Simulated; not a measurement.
# Br8Rb2Au2, r2SCAN: a self-consistent calculation at fixed positions

Program: an electronic-structure code (development build), plane waves with its own PAW datasets. The cell is a known structure type with other elements put in, at an estimated volume. It was generated, and needn't be a real material.

## Input

Lengths are in Å, energies in eV and positions fractional. Keys for the starting density, mixing and convergence are left out.

```yaml
crystal:
  lattice:
    - [0.0, 6.096052, 0.0]
    - [1.389914, -3.048026, 6.310199]
    - [10.080899, 0.0, 0.0]
  atoms:
    - { symbol: Br, position: [0.313, 0.0374, 0.1446] }
    - { symbol: Br, position: [0.7756, 0.9626, 0.3554] }
    - { symbol: Br, position: [0.687, 0.9626, 0.8554] }
    - { symbol: Br, position: [0.2244, 0.0374, 0.6446] }
    - { symbol: Rb, position: [0.7263, 0.5, 0.75] }
    - { symbol: Rb, position: [0.2737, 0.5, 0.25] }
    - { symbol: Br, position: [0.1645, 0.371, 0.9306] }
    - { symbol: Br, position: [0.2935, 0.629, 0.5694] }
    - { symbol: Br, position: [0.8355, 0.629, 0.0694] }
    - { symbol: Br, position: [0.7065, 0.371, 0.4306] }
    - { symbol: Au, position: [0.0, 0.0, 0.0] }
    - { symbol: Au, position: [0.5, 0.0, 0.5] }
kpoints:
  mp_grid: { grid: [4, 3, 2], shift: [0.5, 0.5, 0.5] }
magnetization:
  spin_polarized: false
scf:
  occupations: { method: fermi_dirac, width: 0.0535 }
  lower_state_search: "off"
hamiltonian:
  pseudopotentials: { kind: paw }
  xc: r2scan
basis:
  ecutwfc: 500
```

## Result

- Free energy: -55235.8590 eV per cell, -4602.9883 eV per atom (its zero depends on the PAW datasets)
- Energy extrapolated to zero smearing: -55235.8590 eV per cell
- Valence electrons: 112
- k-points at the start of the run: 12
- Spin: not polarised

Electrons near each atom are the smooth valence density's integral over a sphere (radii in Å: Br 1.40, Rb 1.40, Au 1.40). The spheres may overlap, only waves up to 11 Å⁻¹ are summed, and the values aren't ionic charges.

| Atom | Electrons |
|---|---|
| Br 1 | 6.17 |
| Br 2 | 6.17 |
| Br 3 | 6.17 |
| Br 4 | 6.17 |
| Rb 5 | 7.45 |
| Rb 6 | 7.45 |
| Br 7 | 6.20 |
| Br 8 | 6.20 |
| Br 9 | 6.20 |
| Br 10 | 6.20 |
| Au 11 | 18.15 |
| Au 12 | 18.15 |

Long-wave Fourier components of the smooth valence density, as the integral over the cell of the density times exp(-iG·r), in electrons:

| h k l | d, Å | Re | Im |
|---|---|---|---|
| 0 1 0 | 6.310 | 25.5 | 0.00 |
| 1 0 0 | 5.489 | -1.86 | 0.00 |
| 1 -1 0 | 5.489 | 1.86 | 0.00 |
| 1 0 1 | 4.997 | 30.5 | 0.00 |
| 1 -1 -1 | 4.997 | 30.5 | 0.00 |
| 0 0 2 | 4.923 | 26.3 | 0.00 |
| 1 0 -1 | 4.614 | 38.1 | 0.00 |
| 1 -1 1 | 4.614 | 38.1 | 0.00 |
| 0 1 2 | 4.363 | 34.9 | 0.00 |
| 1 0 2 | 3.848 | -12.5 | 0.00 |
| 1 -1 -2 | 3.848 | 12.5 | 0.00 |
| 0 1 -2 | 3.530 | 21.3 | 0.00 |
| 1 0 -2 | 3.505 | 17.1 | 0.00 |
| 1 -1 2 | 3.505 | -17.1 | 0.00 |

This state isn't known to be the ground state.
